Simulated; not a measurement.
# PrIr3, r2SCAN0: a self-consistent calculation at fixed positions

Program: an electronic-structure code (development build), plane waves with its own PAW datasets. The cell is a known structure type with other elements put in, at an estimated volume. It was generated, and needn't be a real material.

## Input

Lengths are in Å, energies in eV and positions fractional. Keys for the starting density, mixing and convergence are left out.

```yaml
crystal:
  lattice:
    - [4.174941, 0.0, 0.0]
    - [0.0, 4.174941, 0.0]
    - [0.0, 0.0, 4.174941]
  atoms:
    - { symbol: Pr, position: [0.0, 0.0, 0.0] }
    - { symbol: Ir, position: [0.0, 0.5, 0.5] }
    - { symbol: Ir, position: [0.5, 0.0, 0.5] }
    - { symbol: Ir, position: [0.5, 0.5, 0.0] }
kpoints:
  mp_grid: { grid: [3, 3, 3], shift: [0, 0, 0] }
magnetization:
  spin_polarized: false
scf:
  occupations: { method: fermi_dirac, width: 0.0913 }
hamiltonian:
  pseudopotentials: { kind: paw }
  xc: r2scan0
basis:
  ecutwfc: 500
```

## Result

The hybrid ran on the mesh above. Its free energy and density were then corrected to a 4×4×4 mesh, by adding the change that an r2SCAN run showed between the two meshes.

- Free energy: -42780.8936 eV per cell, -10695.2234 eV per atom (its zero depends on the PAW datasets)
- Valence electrons: 64
- Spin: not polarised

Electrons near each atom are the smooth valence density's integral over a sphere (radii in Å: Pr 1.40, Ir 1.40). The spheres may overlap, only waves up to 11 Å⁻¹ are summed, and the values aren't ionic charges.

| Atom | Electrons |
|---|---|
| Pr 1 | 10.57 |
| Ir 2 | 15.88 |
| Ir 3 | 15.88 |
| Ir 4 | 15.88 |

Long-wave Fourier components of the smooth valence density, as the integral over the cell of the density times exp(-iG·r), in electrons:

| h k l | d, Å | Re | Im |
|---|---|---|---|
| 0 0 1 | 4.175 | -4.66 | 0.00 |
| 0 1 0 | 4.175 | -4.64 | 0.00 |
| 1 0 0 | 4.175 | -4.66 | 0.00 |
| 0 1 1 | 2.952 | -4.43 | 0.00 |
| 0 1 -1 | 2.952 | -4.43 | 0.00 |
| 1 0 1 | 2.952 | -4.46 | 0.00 |
| 1 0 -1 | 2.952 | -4.46 | 0.00 |
| 1 1 0 | 2.952 | -4.43 | 0.00 |
| 1 -1 0 | 2.952 | -4.43 | 0.00 |
| 1 1 1 | 2.410 | 26.7 | 0.00 |
| 1 1 -1 | 2.410 | 26.7 | 0.00 |
| 1 -1 1 | 2.410 | 26.7 | 0.00 |
| 1 -1 -1 | 2.410 | 26.7 | 0.00 |
| 0 0 2 | 2.087 | 21.0 | 0.00 |

This state isn't known to be the ground state. Spin polarisation was switched off, and a magnetic state may lie much lower.
